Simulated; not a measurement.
# Sm2Cr2O8, LDA: a self-consistent calculation at fixed positions

Program: an electronic-structure code (development build), plane waves with its own PAW datasets. The cell is strained, with displaced atoms. It was generated, and needn't be a real material.

## Input

Lengths are in Å, energies in eV and positions fractional. Keys for the starting density, mixing and convergence are left out.

```yaml
crystal:
  lattice:
    - [-3.610555, 3.594428, 3.161155]
    - [3.6033, -3.589769, 3.147564]
    - [3.615379, 3.594593, -3.15584]
  atoms:
    - { symbol: Sm, position: [0.032295, 0.020087, 0.017841] }
    - { symbol: Sm, position: [0.75301, 0.243832, 0.511386] }
    - { symbol: Cr, position: [0.504774, 0.466687, 0.002818] }
    - { symbol: Cr, position: [0.232885, 0.746759, 0.47336] }
    - { symbol: O, position: [0.524333, 0.301046, 0.1719] }
    - { symbol: O, position: [0.049839, 0.383004, 0.326474] }
    - { symbol: O, position: [0.145698, 0.346686, 0.812758] }
    - { symbol: O, position: [0.079554, 0.74652, 0.685787] }
    - { symbol: O, position: [0.250149, 0.949187, 0.345945] }
    - { symbol: O, position: [0.670462, 0.48197, 0.813362] }
    - { symbol: O, position: [0.57524, 0.939302, 0.680021] }
    - { symbol: O, position: [0.698501, 0.846502, 0.181439] }
kpoints:
  mp_grid: { grid: [4, 4, 4], shift: [0.0, 0.5, 0.0] }
magnetization:
  spin_polarized: false
scf:
  occupations: { method: fermi_dirac }
  lower_state_search: "off"
hamiltonian:
  pseudopotentials: { kind: paw }
  xc: lda
basis:
  ecutwfc: 420
```

## Result

- Free energy: -27185.8005 eV per cell, -2265.4834 eV per atom (its zero depends on the PAW datasets)
- Energy extrapolated to zero smearing: -27185.0111 eV per cell
- Valence electrons: 108
- k-points at the start of the run: 32
- Spin: not polarised

Electrons near each atom are the smooth valence density's integral over a sphere (radii in Å: Sm 1.40, Cr 1.40, O 0.95). The spheres may overlap, only waves up to 11 Å⁻¹ are summed, and the values aren't ionic charges.

| Atom | Electrons |
|---|---|
| Sm 1 | 13.72 |
| Sm 2 | 13.86 |
| Cr 3 | 15.83 |
| Cr 4 | 16.43 |
| O 5 | 5.78 |
| O 6 | 5.68 |
| O 7 | 5.62 |
| O 8 | 5.63 |
| O 9 | 5.83 |
| O 10 | 5.67 |
| O 11 | 5.69 |
| O 12 | 5.59 |

Long-wave Fourier components of the smooth valence density, as its integral over the cell times exp(-iG·r), in electrons:

| h k l | d, Å | Re | Im |
|---|---|---|---|
| 0 0 1 | 5.097 | -0.90 | -1.64 |
| 1 -1 0 | 5.090 | -3.17 | -5.87 |
| 1 0 -1 | 4.756 | -2.69 | 2.66 |
| 1 0 0 | 4.745 | 0.46 | -2.27 |
| 0 1 0 | 4.745 | -0.17 | -4.63 |
| 0 1 -1 | 4.738 | -3.67 | -1.56 |
| 1 -1 -1 | 3.609 | 47.8 | -0.30 |
| 1 -1 1 | 3.595 | 46.5 | -5.09 |
| 1 1 -1 | 3.154 | 1.25 | 1.14 |
| 1 0 -2 | 2.875 | -11.9 | -9.75 |
| 2 -1 -1 | 2.874 | -6.97 | -7.25 |
| 0 1 1 | 2.872 | -7.09 | -12.3 |
| 1 0 1 | 2.868 | -8.93 | 5.28 |
| 2 -1 0 | 2.868 | -7.97 | 10.2 |

This state isn't known to be the ground state.
